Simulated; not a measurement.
# BrI2OLi5, r2SCAN0: a self-consistent calculation at fixed positions

Program: an electronic-structure code (development build), plane waves with its own PAW datasets. The cell is a crystal's, with a point defect. It was generated, and needn't be a real material.

## Input

Lengths are in Å, energies in eV and positions fractional. Keys for the starting density, mixing and convergence are left out.

```yaml
crystal:
  lattice:
    - [-0.042535, 4.640529, 4.59357]
    - [4.607716, -0.00298, 4.554015]
    - [4.588574, 4.581832, 0.016162]
  atoms:
    - { symbol: Br, position: [0.000778, 0.010887, 0.991188] }
    - { symbol: I, position: [0.744247, 0.750025, 0.738639] }
    - { symbol: I, position: [0.268793, 0.240529, 0.241367] }
    - { symbol: O, position: [0.508787, 0.512844, 0.472815] }
    - { symbol: Li, position: [0.686915, 0.319125, 0.695791] }
    - { symbol: Li, position: [0.313969, 0.682768, 0.320081] }
    - { symbol: Li, position: [0.328536, 0.682898, 0.694773] }
    - { symbol: Li, position: [0.683815, 0.689416, 0.310837] }
    - { symbol: Li, position: [0.294856, 0.328219, 0.693044] }
kpoints:
  mp_grid: { grid: [2, 2, 3], shift: [0, 0, 0] }
magnetization:
  spin_polarized: false
scf:
  occupations: { method: fermi_dirac }
hamiltonian:
  pseudopotentials: { kind: paw }
  xc: r2scan0
total_charge: 2
basis:
  ecutwfc: 500
```

## Result

The hybrid ran on the mesh above. Its free energy and density were then corrected to a 4×4×4 mesh, by adding the change that an r2SCAN run showed between the two meshes.

- Free energy: -19455.7808 eV per cell, -2161.7534 eV per atom (its zero depends on the PAW datasets)
- Valence electrons: 60
- k-points at the start of the run: 8
- Spin: not polarised

Electrons near each atom are the smooth valence density's integral over a sphere (radii in Å: Br 1.40, I 1.40, O 0.95, Li 1.40). The spheres may overlap, only waves up to 11 Å⁻¹ are summed, and the values aren't ionic charges.

| Atom | Electrons |
|---|---|
| Br 1 | 5.86 |
| I 2 | 14.83 |
| I 3 | 14.84 |
| O 4 | 5.80 |
| Li 5 | 2.89 |
| Li 6 | 3.73 |
| Li 7 | 3.02 |
| Li 8 | 3.75 |
| Li 9 | 2.95 |

Long-wave Fourier components of the smooth valence density, as its integral over the cell times exp(-iG·r), in electrons:

| h k l | d, Å | Re | Im |
|---|---|---|---|
| 1 0 0 | 5.365 | -7.22 | -1.77 |
| 0 1 0 | 5.303 | -4.55 | 2.37 |
| 1 1 1 | 5.299 | -3.12 | 2.11 |
| 0 0 1 | 5.274 | -4.95 | 1.53 |
| 0 1 1 | 4.619 | -8.65 | -4.11 |
| 1 0 1 | 4.612 | -12.4 | 0.41 |
| 1 1 0 | 4.565 | -12.4 | -1.08 |
| 1 -1 0 | 3.286 | 29.8 | 0.79 |
| 2 1 1 | 3.264 | 26.0 | -0.40 |
| 1 0 -1 | 3.255 | 29.2 | -2.20 |
| 1 1 2 | 3.242 | 28.7 | 2.75 |
| 1 2 1 | 3.239 | 29.2 | -0.10 |
| 0 1 -1 | 3.225 | 26.1 | -2.24 |
| 2 0 1 | 2.800 | 2.03 | -1.85 |

This state isn't known to be the ground state.
